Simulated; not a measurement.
# Mg2V2O6, PBE: a self-consistent calculation at fixed positions

Program: an electronic-structure code (development build), plane waves with its own PAW datasets. The cell is strained, with displaced atoms. It was generated, and needn't be a real material.

## Input

Lengths are in Å, energies in eV and positions fractional. Keys for the starting density, mixing and convergence are left out.

```yaml
crystal:
  lattice:
    - [5.419163, 0.049686, 0.004254]
    - [2.662066, -5.134141, -0.000412]
    - [-0.004292, -0.002679, -5.383593]
  atoms:
    - { symbol: Mg, position: [0.424202, 0.146639, 0.996605] }
    - { symbol: Mg, position: [0.574614, 0.839695, 0.503342] }
    - { symbol: V, position: [0.063744, 0.864935, 0.993878] }
    - { symbol: V, position: [0.941914, 0.130476, 0.490049] }
    - { symbol: O, position: [0.220337, 0.014456, 0.732113] }
    - { symbol: O, position: [0.770318, 0.990092, 0.232579] }
    - { symbol: O, position: [0.741644, 0.012678, 0.751844] }
    - { symbol: O, position: [0.241792, 0.995808, 0.235953] }
    - { symbol: O, position: [0.219377, 0.536498, 0.979818] }
    - { symbol: O, position: [0.775214, 0.477049, 0.472734] }
kpoints:
  mp_grid: { grid: [4, 4, 4], shift: [0.5, 0.5, 0.0] }
magnetization:
  spin_polarized: false
scf:
  occupations: { method: fermi_dirac }
  lower_state_search: "off"
hamiltonian:
  pseudopotentials: { kind: paw }
  xc: pbe
basis:
  ecutwfc: 420
```

## Result

- Free energy: -13086.6058 eV per cell, -1308.6606 eV per atom (its zero depends on the PAW datasets)
- Energy extrapolated to zero smearing: -13086.5101 eV per cell
- Valence electrons: 82
- k-points at the start of the run: 32
- Spin: not polarised

Electrons near each atom are the smooth valence density's integral over a sphere (radii in Å: Mg 1.40, V 1.40, O 0.95). The spheres may overlap, only waves up to 11 Å⁻¹ are summed, and the values aren't ionic charges.

| Atom | Electrons |
|---|---|
| Mg 1 | 9.52 |
| Mg 2 | 9.52 |
| V 3 | 13.38 |
| V 4 | 13.07 |
| O 5 | 5.75 |
| O 6 | 5.72 |
| O 7 | 5.71 |
| O 8 | 5.74 |
| O 9 | 5.69 |
| O 10 | 5.66 |

Long-wave Fourier components of the smooth valence density, as its integral over the cell times exp(-iG·r), in electrons:

| h k l | d, Å | Re | Im |
|---|---|---|---|
| 0 0 1 | 5.384 | 0.58 | -0.13 |
| 0 1 0 | 5.158 | 35.2 | 0.62 |
| 1 0 0 | 4.834 | 8.18 | -0.25 |
| 1 1 0 | 4.761 | 5.63 | -0.71 |
| 0 1 1 | 3.726 | 1.29 | 3.47 |
| 0 1 -1 | 3.723 | 0.56 | 2.94 |
| 1 0 -1 | 3.600 | -1.57 | -22.0 |
| 1 0 1 | 3.593 | 1.73 | -23.5 |
| 1 1 -1 | 3.568 | 1.96 | 26.2 |
| 1 1 1 | 3.565 | -1.98 | 25.1 |
| 1 -1 0 | 2.928 | 2.06 | -0.29 |
| 1 2 0 | 2.880 | 2.04 | 0.03 |
| 2 1 0 | 2.709 | 20.2 | -0.74 |
| 0 0 2 | 2.692 | 19.9 | 1.44 |

This state isn't known to be the ground state.
